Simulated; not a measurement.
# Si2SmRh2, PBE: a self-consistent calculation at fixed positions

Program: an electronic-structure code (development build), plane waves with its own PAW datasets. The cell is a known structure type with other elements put in, then strained and with its atoms displaced. It was generated, and needn't be a real material.

## Input

Lengths are in Å, energies in eV and positions fractional. Keys for the starting density, mixing and convergence are left out.

```yaml
crystal:
  lattice:
    - [0.0486, 4.022521, 0.011847]
    - [4.031878, 0.0486, 0.023367]
    - [2.011624, 2.021053, -4.92382]
  atoms:
    - { symbol: Si, position: [0.366118, 0.290978, 0.254396] }
    - { symbol: Si, position: [0.64947, 0.618274, 0.734724] }
    - { symbol: Sm, position: [0.934791, 0.950587, 0.015045] }
    - { symbol: Rh, position: [0.699212, 0.295045, 0.482239] }
    - { symbol: Rh, position: [0.271461, 0.757623, 0.511061] }
kpoints:
  mp_grid: { grid: [5, 5, 4], shift: [0.5, 0.5, 0.0] }
magnetization:
  spin_polarized: false
scf:
  occupations: { method: fermi_dirac }
  lower_state_search: "off"
hamiltonian:
  pseudopotentials: { kind: paw }
  xc: pbe
basis:
  ecutwfc: 420
```

## Result

- Free energy: -22320.6996 eV per cell, -4464.1399 eV per atom (its zero depends on the PAW datasets)
- Energy extrapolated to zero smearing: -22320.3047 eV per cell
- Valence electrons: 58
- k-points at the start of the run: 51
- Spin: not polarised

Electrons near each atom are the smooth valence density's integral over a sphere (radii in Å: Si 1.40, Sm 1.40, Rh 1.40). The spheres may overlap, only waves up to 11 Å⁻¹ are summed, and the values aren't ionic charges.

| Atom | Electrons |
|---|---|
| Si 1 | 4.36 |
| Si 2 | 4.12 |
| Sm 3 | 13.81 |
| Rh 4 | 16.81 |
| Rh 5 | 16.90 |

Long-wave Fourier components of the smooth valence density, as the integral over the cell of the density times exp(-iG·r), in electrons:

| h k l | d, Å | Re | Im |
|---|---|---|---|
| 0 0 1 | 4.941 | -16.3 | -1.78 |
| 0 1 0 | 3.747 | 5.31 | 3.17 |
| 1 0 0 | 3.732 | 1.69 | 3.80 |
| 1 0 1 | 3.718 | 15.1 | 4.21 |
| 0 1 1 | 3.717 | 8.06 | 1.21 |
| 1 1 1 | 2.882 | -11.8 | 6.49 |
| 1 -1 0 | 2.813 | -8.77 | -4.75 |
| 0 1 -1 | 2.565 | 11.5 | 2.46 |
| 1 0 -1 | 2.555 | 9.83 | 3.61 |
| 1 0 2 | 2.541 | 0.72 | 0.60 |
| 0 1 2 | 2.536 | 8.96 | 0.99 |
| 1 1 0 | 2.503 | 22.7 | 3.19 |
| 1 1 2 | 2.476 | 23.1 | 3.00 |
| 0 0 2 | 2.471 | 23.0 | -0.61 |

This state isn't known to be the ground state. Spin polarisation was switched off, and a magnetic state may lie much lower.
